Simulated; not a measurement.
# Bi2O4BrEr, PBE: a self-consistent calculation at fixed positions

Program: an electronic-structure code (development build), plane waves with its own PAW datasets. The cell matches entry 1526525 of the Crystallography Open Database, at 1.030 times its volume per atom.

## Input

Lengths are in Å, energies in eV and positions fractional. Keys for the starting density, mixing and convergence are left out.

```yaml
crystal:
  lattice:
    - [3.898631, 0.0, 0.0]
    - [0.0, 3.898631, 0.0]
    - [0.0, 0.0, 9.233972]
  atoms:
    - { symbol: Bi, position: [0.5, 0.5, 0.7285] }
    - { symbol: Bi, position: [0.5, 0.5, 0.2715] }
    - { symbol: O, position: [0.5, 0.0, 0.85] }
    - { symbol: O, position: [0.0, 0.5, 0.85] }
    - { symbol: O, position: [0.5, 0.0, 0.15] }
    - { symbol: O, position: [0.0, 0.5, 0.15] }
    - { symbol: Br, position: [0.0, 0.0, 0.5] }
    - { symbol: Er, position: [0.0, 0.0, 0.0] }
kpoints:
  mp_grid: { grid: [5, 5, 2], shift: [0.5, 0.5, 0.0] }
magnetization:
  spin_polarized: false
scf:
  occupations: { method: fermi_dirac }
  lower_state_search: "off"
hamiltonian:
  pseudopotentials: { kind: paw }
  xc: pbe
basis:
  ecutwfc: 420
```

## Result

- Free energy: -41936.6267 eV per cell, -5242.0783 eV per atom (its zero depends on the PAW datasets)
- Energy extrapolated to zero smearing: -41936.3304 eV per cell
- Valence electrons: 83
- k-points at the start of the run: 12
- Spin: not polarised

Electrons near each atom are the smooth valence density's integral over a sphere (radii in Å: Bi 1.40, O 0.95, Br 1.40, Er 1.40). The spheres may overlap, only waves up to 11 Å⁻¹ are summed, and the values aren't ionic charges.

| Atom | Electrons |
|---|---|
| Bi 1 | 12.71 |
| Bi 2 | 12.71 |
| O 3 | 5.67 |
| O 4 | 5.67 |
| O 5 | 5.67 |
| O 6 | 5.67 |
| Br 7 | 6.07 |
| Er 8 | 19.96 |

Long-wave Fourier components of the smooth valence density, as its integral over the cell times exp(-iG·r), in electrons:

| h k l | d, Å | Re | Im |
|---|---|---|---|
| 0 0 1 | 9.234 | 24.4 | 0.00 |
| 0 0 2 | 4.617 | -4.96 | 0.00 |
| 0 1 0 | 3.899 | 1.37 | 0.00 |
| 1 0 0 | 3.899 | 1.37 | 0.00 |
| 0 1 1 | 3.592 | 14.9 | 0.00 |
| 0 1 -1 | 3.592 | 14.9 | 0.00 |
| 1 0 1 | 3.592 | 14.9 | 0.00 |
| 1 0 -1 | 3.592 | 14.9 | 0.00 |
| 0 0 3 | 3.078 | 0.64 | 0.00 |
| 0 1 2 | 2.979 | 32.3 | 0.00 |
| 0 1 -2 | 2.979 | 32.3 | 0.00 |
| 1 0 2 | 2.979 | 32.3 | 0.00 |
| 1 0 -2 | 2.979 | 32.3 | 0.00 |
| 1 1 0 | 2.757 | 13.3 | 0.00 |

This state isn't known to be the ground state.
